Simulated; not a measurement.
# H2Y2C, r2SCAN: a self-consistent calculation at fixed positions

Program: an electronic-structure code (development build), plane waves with its own PAW datasets. The cell is strained, with displaced atoms. It was generated, and needn't be a real material.

## Input

Lengths are in Å, energies in eV and positions fractional. Keys for the starting density, mixing and convergence are left out.

```yaml
crystal:
  lattice:
    - [1.769721, 3.160311, 0.037504]
    - [-1.810393, 3.183793, 0.005805]
    - [0.052004, 0.041021, 5.861623]
  atoms:
    - { symbol: H, position: [0.283266, 0.368465, 0.619544] }
    - { symbol: H, position: [0.67463, 0.62312, 0.405372] }
    - { symbol: "Y", position: [0.345864, 0.309245, 0.204963] }
    - { symbol: "Y", position: [0.729668, 0.643447, 0.768277] }
    - { symbol: C, position: [0.96361, 0.98712, 0.976293] }
kpoints:
  mp_grid: { grid: [6, 6, 3], shift: [0.0, 0.5, 0.5] }
magnetization:
  spin_polarized: false
scf:
  occupations: { method: fermi_dirac }
  lower_state_search: "off"
hamiltonian:
  pseudopotentials: { kind: paw }
  xc: r2scan
basis:
  ecutwfc: 500
```

## Result

- Free energy: -8005.6560 eV per cell, -1601.1312 eV per atom (its zero depends on the PAW datasets)
- Energy extrapolated to zero smearing: -8005.6534 eV per cell
- Valence electrons: 28
- k-points at the start of the run: 54
- Spin: not polarised

Electrons near each atom are the smooth valence density's integral over a sphere (radii in Å: H 0.66, Y 1.40, C 1.06). The spheres may overlap, only waves up to 11 Å⁻¹ are summed, and the values aren't ionic charges.

| Atom | Electrons |
|---|---|
| H 1 | 0.72 |
| H 2 | 0.70 |
| Y 3 | 8.97 |
| Y 4 | 9.15 |
| C 5 | 3.82 |

Long-wave Fourier components of the smooth valence density, as its integral over the cell times exp(-iG·r), in electrons:

| h k l | d, Å | Re | Im |
|---|---|---|---|
| 0 0 1 | 5.861 | 5.66 | 1.01 |
| 1 1 0 | 3.172 | -5.25 | 1.35 |
| 0 1 0 | 3.135 | -3.98 | -0.63 |
| 1 0 0 | 3.100 | -1.78 | 1.51 |
| 0 0 2 | 2.930 | -6.67 | -0.94 |
| 1 1 1 | 2.806 | 8.02 | 1.05 |
| 0 1 -1 | 2.775 | 9.75 | 0.35 |
| 1 1 -1 | 2.773 | -4.75 | 2.17 |
| 1 0 1 | 2.766 | -5.91 | 2.38 |
| 0 1 1 | 2.754 | -5.07 | -1.64 |
| 1 0 -1 | 2.715 | 9.31 | -2.28 |
| 1 1 2 | 2.167 | 7.90 | 1.35 |
| 1 0 2 | 2.154 | -0.12 | 0.72 |
| 0 1 -2 | 2.150 | 7.23 | -0.31 |

This state isn't known to be the ground state.
